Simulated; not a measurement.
# Na4H3Be, PBE: a self-consistent calculation at fixed positions

Program: an electronic-structure code (development build), plane waves with its own PAW datasets. The cell is a crystal's, with a point defect. It was generated, and needn't be a real material.

## Input

Lengths are in Å, energies in eV and positions fractional. Keys for the starting density, mixing and convergence are left out.

```yaml
crystal:
  lattice:
    - [-2.53483, 2.539964, 5.066677]
    - [2.52181, -2.533917, 5.057144]
    - [2.525439, 2.53406, -0.001743]
  atoms:
    - { symbol: Na, position: [0.024141, 0.992281, 0.989209] }
    - { symbol: Na, position: [0.988694, 0.50889, 0.497986] }
    - { symbol: Na, position: [0.50408, 0.997932, 0.492085] }
    - { symbol: Na, position: [0.492041, 0.510683, 0.996913] }
    - { symbol: H, position: [0.248228, 0.252663, 0.985641] }
    - { symbol: H, position: [0.246089, 0.746841, 0.511186] }
    - { symbol: Be, position: [0.758664, 0.247385, 0.504082] }
    - { symbol: H, position: [0.73869, 0.743785, 0.988233] }
kpoints:
  mp_grid: { grid: [3, 3, 5], shift: [0.0, 0.0, 0.0] }
magnetization:
  spin_polarized: false
scf:
  occupations: { method: tetrahedron }
  lower_state_search: "off"
hamiltonian:
  pseudopotentials: { kind: paw }
  xc: pbe
basis:
  ecutwfc: 420
```

## Result

- Free energy: -6083.2179 eV per cell, -760.4022 eV per atom (its zero depends on the PAW datasets)
- Valence electrons: 41
- k-points at the start of the run: 23
- Spin: not polarised

Electrons near each atom are the smooth valence density's integral over a sphere (radii in Å: Na 1.40, H 0.66, Be 1.31). The spheres may overlap, only waves up to 11 Å⁻¹ are summed, and the values aren't ionic charges.

| Atom | Electrons |
|---|---|
| Na 1 | 8.36 |
| Na 2 | 8.28 |
| Na 3 | 8.27 |
| Na 4 | 8.35 |
| H 5 | 0.59 |
| H 6 | 0.60 |
| Be 7 | 1.43 |
| H 8 | 0.59 |

Long-wave Fourier components of the smooth valence density, as its integral over the cell times exp(-iG·r), in electrons:

| h k l | d, Å | Re | Im |
|---|---|---|---|
| 1 0 0 | 5.855 | -0.06 | -0.32 |
| 0 1 0 | 5.840 | -0.04 | 0.96 |
| 1 1 0 | 5.062 | 0.34 | -1.07 |
| 1 -1 0 | 3.582 | -0.07 | -1.09 |
| 0 0 1 | 3.578 | 0.26 | 0.42 |
| 2 1 0 | 3.056 | 0.06 | -2.97 |
| 1 0 1 | 3.056 | -0.02 | -0.99 |
| 0 1 -1 | 3.055 | 0.01 | -0.19 |
| 1 0 -1 | 3.050 | -0.32 | -2.11 |
| 1 2 0 | 3.050 | 0.08 | 0.18 |
| 0 1 1 | 3.046 | -0.10 | -0.05 |
| 2 0 0 | 2.927 | 23.1 | -0.83 |
| 1 1 -1 | 2.923 | 23.5 | -1.79 |
| 1 1 1 | 2.920 | 23.6 | 0.05 |

This state isn't known to be the ground state.
